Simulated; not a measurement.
# S4SbCu3, r2SCAN +U: a self-consistent calculation at fixed positions

Program: an electronic-structure code (development build), plane waves with its own PAW datasets. The cell matches entry 8104122 of the Crystallography Open Database, at 1.019 times its volume per atom.

## Input

Lengths are in Å, energies in eV and positions fractional. Keys for the starting density, mixing and convergence are left out.

```yaml
crystal:
  lattice:
    - [-2.71256365, 2.71256365, 5.41561765]
    - [2.71256365, -2.71256365, 5.41561765]
    - [2.71256365, 2.71256365, -5.41561765]
  atoms:
    - { symbol: S, position: [0.61685, 0.61685, 0.49154] }
    - { symbol: S, position: [0.38315, 0.87469, 0.0] }
    - { symbol: S, position: [0.12531, 0.12531, 0.50846] }
    - { symbol: S, position: [0.87469, 0.38315, 0.0] }
    - { symbol: Sb, position: [0.0, 0.0, 0.0] }
    - { symbol: Cu, position: [0.25, 0.75, 0.5] }
    - { symbol: Cu, position: [0.75, 0.25, 0.5] }
    - { symbol: Cu, position: [0.5, 0.5, 0.0] }
kpoints:
  mp_grid: { grid: [4, 4, 5], shift: [0.0, 0.0, 0.0] }
magnetization:
  spin_polarized: true
scf:
  occupations: { method: fermi_dirac }
hamiltonian:
  pseudopotentials: { kind: paw }
  xc: r2scan
  hubbard:
    projectors: all-electron-ortho-atomic
    sites: [{ species: Cu, l: d, u_eff: 4.5 }]
basis:
  ecutwfc: 500
```

## Result

- Free energy: -30017.3536 eV per cell, -3752.1692 eV per atom (its zero depends on the PAW datasets)
- Energy extrapolated to zero smearing: -30017.3507 eV per cell
- Valence electrons: 96
- k-points at the start of the run: 27
- Spin: collinear, with every site's spin moment under 0.01 μB

Electrons near each atom are the smooth valence density's integral over a sphere (radii in Å: S 1.32, Sb 1.40, Cu 1.40). The spheres may overlap, only waves up to 11 Å⁻¹ are summed, and the values aren't ionic charges.

| Atom | Electrons |
|---|---|
| S 1 | 5.44 |
| S 2 | 5.44 |
| S 3 | 5.44 |
| S 4 | 5.44 |
| Sb 5 | 13.18 |
| Cu 6 | 18.74 |
| Cu 7 | 18.74 |
| Cu 8 | 18.64 |

Long-wave Fourier components of the smooth valence density, as its integral over the cell times exp(-iG·r), in electrons:

| h k l | d, Å | Re | Im |
|---|---|---|---|
| 1 1 -1 | 5.416 | -6.04 | 0.00 |
| 0 1 0 | 4.851 | -5.65 | 0.00 |
| 0 1 -1 | 4.851 | -5.65 | 0.00 |
| 1 0 0 | 4.851 | -5.65 | 0.00 |
| 1 0 -1 | 4.851 | -5.65 | 0.00 |
| 0 0 1 | 3.836 | -5.77 | 0.00 |
| 1 -1 0 | 3.836 | -5.77 | 0.00 |
| 0 2 -1 | 3.130 | 53.7 | 11.2 |
| 1 1 0 | 3.130 | 53.7 | -11.2 |
| 1 1 -2 | 3.130 | 53.7 | -11.2 |
| 2 0 -1 | 3.130 | 53.7 | 11.2 |
| 1 2 -2 | 3.006 | -5.79 | 0.00 |
| 1 2 -1 | 3.006 | -5.79 | 0.00 |
| 2 1 -2 | 3.006 | -5.79 | 0.00 |

This state isn't known to be the ground state.
